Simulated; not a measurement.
# Br3In3Au3, r2SCAN: a self-consistent calculation at fixed positions

Program: an electronic-structure code (development build), plane waves with its own PAW datasets. The cell is a known structure type with other elements put in, then strained and with its atoms displaced. It was generated, and needn't be a real material.

## Input

Lengths are in Å, energies in eV and positions fractional. Keys for the starting density, mixing and convergence are left out.

```yaml
crystal:
  lattice:
    - [3.945743, 6.769189, -0.14065]
    - [-3.762792, 6.663562, -0.038671]
    - [-0.051772, -0.05256, 3.980681]
  atoms:
    - { symbol: Br, position: [0.565964, 0.409429, 0.518159] }
    - { symbol: Br, position: [0.422273, 0.055298, 0.504717] }
    - { symbol: Br, position: [0.983191, 0.576533, 0.521715] }
    - { symbol: In, position: [0.278404, 0.716354, 0.006174] }
    - { symbol: In, position: [0.751509, 0.985789, 0.040763] }
    - { symbol: In, position: [0.004697, 0.266331, 0.963286] }
    - { symbol: Au, position: [0.011551, 0.005651, 0.527863] }
    - { symbol: Au, position: [0.333498, 0.338776, 0.031035] }
    - { symbol: Au, position: [0.670201, 0.672457, 0.966517] }
kpoints:
  mp_grid: { grid: [3, 3, 5], shift: [0.0, 0.5, 0.0] }
magnetization:
  spin_polarized: false
scf:
  occupations: { method: fermi_dirac }
  lower_state_search: "off"
hamiltonian:
  pseudopotentials: { kind: paw }
  xc: r2scan
basis:
  ecutwfc: 500
```

## Result

- Free energy: -64705.2291 eV per cell, -7189.4699 eV per atom (its zero depends on the PAW datasets)
- Energy extrapolated to zero smearing: -64705.1896 eV per cell
- Valence electrons: 117
- k-points at the start of the run: 23
- Spin: not polarised

Electrons near each atom are the smooth valence density's integral over a sphere (radii in Å: Br 1.40, In 1.40, Au 1.40). The spheres may overlap, only waves up to 11 Å⁻¹ are summed, and the values aren't ionic charges.

| Atom | Electrons |
|---|---|
| Br 1 | 6.09 |
| Br 2 | 6.12 |
| Br 3 | 6.10 |
| In 4 | 11.39 |
| In 5 | 11.37 |
| In 6 | 11.43 |
| Au 7 | 17.93 |
| Au 8 | 17.83 |
| Au 9 | 17.80 |

Long-wave Fourier components of the smooth valence density, as its integral over the cell times exp(-iG·r), in electrons:

| h k l | d, Å | Re | Im |
|---|---|---|---|
| 1 0 0 | 6.761 | 5.02 | -0.95 |
| 1 1 0 | 6.713 | 3.09 | 1.57 |
| 0 1 0 | 6.606 | 3.17 | -1.55 |
| 0 0 1 | 3.979 | 28.4 | 3.28 |
| 2 1 0 | 3.916 | 25.7 | -18.2 |
| 1 -1 0 | 3.852 | 30.2 | 12.9 |
| 1 2 0 | 3.825 | 25.0 | 10.4 |
| 1 0 -1 | 3.484 | -13.1 | -3.69 |
| 1 1 -1 | 3.462 | -24.5 | -0.46 |
| 0 1 1 | 3.422 | -19.3 | 2.66 |
| 0 1 -1 | 3.394 | -15.3 | 3.68 |
| 1 1 1 | 3.384 | -7.29 | 2.36 |
| 2 0 0 | 3.381 | -0.68 | 1.96 |
| 1 0 1 | 3.377 | -18.2 | 4.69 |

This state isn't known to be the ground state.
